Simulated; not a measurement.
# Ge6ZrCo6, r2SCAN: a self-consistent calculation at fixed positions

Program: an electronic-structure code (development build), plane waves with its own PAW datasets. The cell is strained, with displaced atoms. It was generated, and needn't be a real material.

## Input

Lengths are in Å, energies in eV and positions fractional. Keys for the starting density, mixing and convergence are left out.

```yaml
crystal:
  lattice:
    - [2.446078, 4.330848, 0.019781]
    - [-2.512104, 4.368968, -0.020093]
    - [0.061517, -0.000277, 7.804877]
  atoms:
    - { symbol: Ge, position: [0.336431, 0.332644, 0.00542] }
    - { symbol: Ge, position: [0.675589, 0.665541, 7.5e-05] }
    - { symbol: Ge, position: [0.969301, 0.038429, 0.343012] }
    - { symbol: Ge, position: [0.002357, 0.998633, 0.660185] }
    - { symbol: Zr, position: [0.991761, 0.005072, 0.009799] }
    - { symbol: Co, position: [0.492898, 0.50487, 0.248568] }
    - { symbol: Co, position: [0.50239, 0.990339, 0.250567] }
    - { symbol: Co, position: [0.985887, 0.507184, 0.243313] }
    - { symbol: Co, position: [0.983014, 0.517487, 0.757198] }
    - { symbol: Co, position: [0.516844, 0.990977, 0.75353] }
    - { symbol: Co, position: [0.495112, 0.50413, 0.745553] }
    - { symbol: Ge, position: [0.329499, 0.3289, 0.48538] }
    - { symbol: Ge, position: [0.665926, 0.657346, 0.492581] }
kpoints:
  mp_grid: { grid: [4, 4, 3], shift: [0.0, 0.5, 0.5] }
magnetization:
  spin_polarized: false
scf:
  occupations: { method: fermi_dirac }
  lower_state_search: "off"
hamiltonian:
  pseudopotentials: { kind: paw }
  xc: r2scan
basis:
  ecutwfc: 500
```

## Result

- Free energy: -60803.6989 eV per cell, -4677.2076 eV per atom (its zero depends on the PAW datasets)
- Energy extrapolated to zero smearing: -60803.5678 eV per cell
- Valence electrons: 198
- k-points at the start of the run: 24
- Spin: not polarised

Electrons near each atom are the smooth valence density's integral over a sphere (radii in Å: Ge 1.40, Zr 1.40, Co 1.39). The spheres may overlap, only waves up to 11 Å⁻¹ are summed, and the values aren't ionic charges.

| Atom | Electrons |
|---|---|
| Ge 1 | 13.47 |
| Ge 2 | 13.56 |
| Ge 3 | 13.28 |
| Ge 4 | 13.23 |
| Zr 5 | 10.10 |
| Co 6 | 17.28 |
| Co 7 | 17.29 |
| Co 8 | 17.32 |
| Co 9 | 17.19 |
| Co 10 | 17.15 |
| Co 11 | 17.14 |
| Ge 12 | 13.28 |
| Ge 13 | 13.35 |

Long-wave Fourier components of the smooth valence density, as its integral over the cell times exp(-iG·r), in electrons:

| h k l | d, Å | Re | Im |
|---|---|---|---|
| 0 0 1 | 7.804 | -2.13 | -2.78 |
| 1 1 0 | 4.349 | -21.1 | -0.99 |
| 0 1 0 | 4.336 | -21.5 | 1.35 |
| 1 0 0 | 4.279 | -20.6 | 6.22 |
| 0 0 2 | 3.902 | -42.5 | 1.28 |
| 0 1 -1 | 3.812 | -0.84 | 0.70 |
| 1 1 1 | 3.800 | -8.13 | 2.08 |
| 1 1 -1 | 3.799 | -5.08 | 0.86 |
| 1 0 1 | 3.774 | -3.48 | 0.82 |
| 0 1 1 | 3.768 | -8.50 | 2.56 |
| 1 0 -1 | 3.730 | -2.35 | -0.78 |
| 0 1 -2 | 2.921 | 1.26 | -3.48 |
| 1 1 2 | 2.905 | 3.76 | -3.04 |
| 1 1 -2 | 2.904 | 3.34 | 3.46 |

This state isn't known to be the ground state.
